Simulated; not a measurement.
# N2Si2C2, a composed functional: a self-consistent calculation at fixed positions

Program: an electronic-structure code (development build), plane waves with its own PAW datasets. The cell is strained, with displaced atoms. It was generated, and needn't be a real material.

## Input

Lengths are in Å, energies in eV and positions fractional. Keys for the starting density, mixing and convergence are left out.

```yaml
crystal:
  lattice:
    - [-2.085547, 4.199643, 2.150949]
    - [2.102806, 0.00114, 2.165929]
    - [2.201406, 2.206482, -0.097461]
  atoms:
    - { symbol: "N", position: [0.121763, 0.374371, 0.248854] }
    - { symbol: "N", position: [0.627751, 0.878605, 0.237239] }
    - { symbol: Si, position: [0.003553, 0.018799, 0.986191] }
    - { symbol: Si, position: [0.494428, 0.527471, 0.991307] }
    - { symbol: C, position: [0.372884, 0.137415, 0.757971] }
    - { symbol: C, position: [0.863254, 0.625784, 0.756348] }
kpoints:
  mp_grid: { grid: [2, 5, 5], shift: [0, 0, 0] }
magnetization:
  spin_polarized: false
scf:
  occupations: { method: fermi_dirac }
hamiltonian:
  pseudopotentials: { kind: paw }
  xc:
    exchange: pbe
    correlation: pbe
    exx: { coeff: 0.476, omega: 0.231 }
basis:
  ecutwfc: 420
```

## Result

The hybrid ran on the mesh above. Its free energy and density were then corrected to a 4×7×7 mesh, by adding the change that a PBE run showed between the two meshes.

- Free energy: -2527.6782 eV per cell, -421.2797 eV per atom (its zero depends on the PAW datasets)
- Valence electrons: 26
- k-points at the start of the run: 26
- Spin: not polarised

Electrons near each atom are the smooth valence density's integral over a sphere (radii in Å: N 1.02, Si 1.40, C 1.06). The spheres may overlap, only waves up to 11 Å⁻¹ are summed, and the values aren't ionic charges.

| Atom | Electrons |
|---|---|
| N 1 | 5.21 |
| N 2 | 5.15 |
| Si 3 | 6.29 |
| Si 4 | 6.38 |
| C 5 | 4.34 |
| C 6 | 4.25 |

Long-wave Fourier components of the smooth valence density, as its integral over the cell times exp(-iG·r), in electrons:

| h k l | d, Å | Re | Im |
|---|---|---|---|
| 1 0 0 | 4.912 | -0.04 | 0.08 |
| 1 0 1 | 2.677 | -0.18 | -0.11 |
| 0 1 0 | 2.642 | -0.06 | -0.14 |
| 0 0 1 | 2.622 | 1.95 | -1.55 |
| 0 1 1 | 2.590 | 0.18 | 0.06 |
| 1 1 1 | 2.472 | 0.74 | 1.71 |
| 1 -1 0 | 2.467 | 1.30 | 2.00 |
| 2 0 0 | 2.456 | 0.74 | -1.84 |
| 1 1 0 | 2.208 | -7.50 | -0.15 |
| 2 0 1 | 2.149 | -7.39 | -0.26 |
| 1 -1 -1 | 2.144 | -7.36 | -0.25 |
| 1 0 -1 | 2.066 | -0.14 | 0.25 |
| 2 1 1 | 1.957 | 0.12 | 0.23 |
| 2 -1 0 | 1.931 | -0.04 | 0.13 |

This state isn't known to be the ground state.
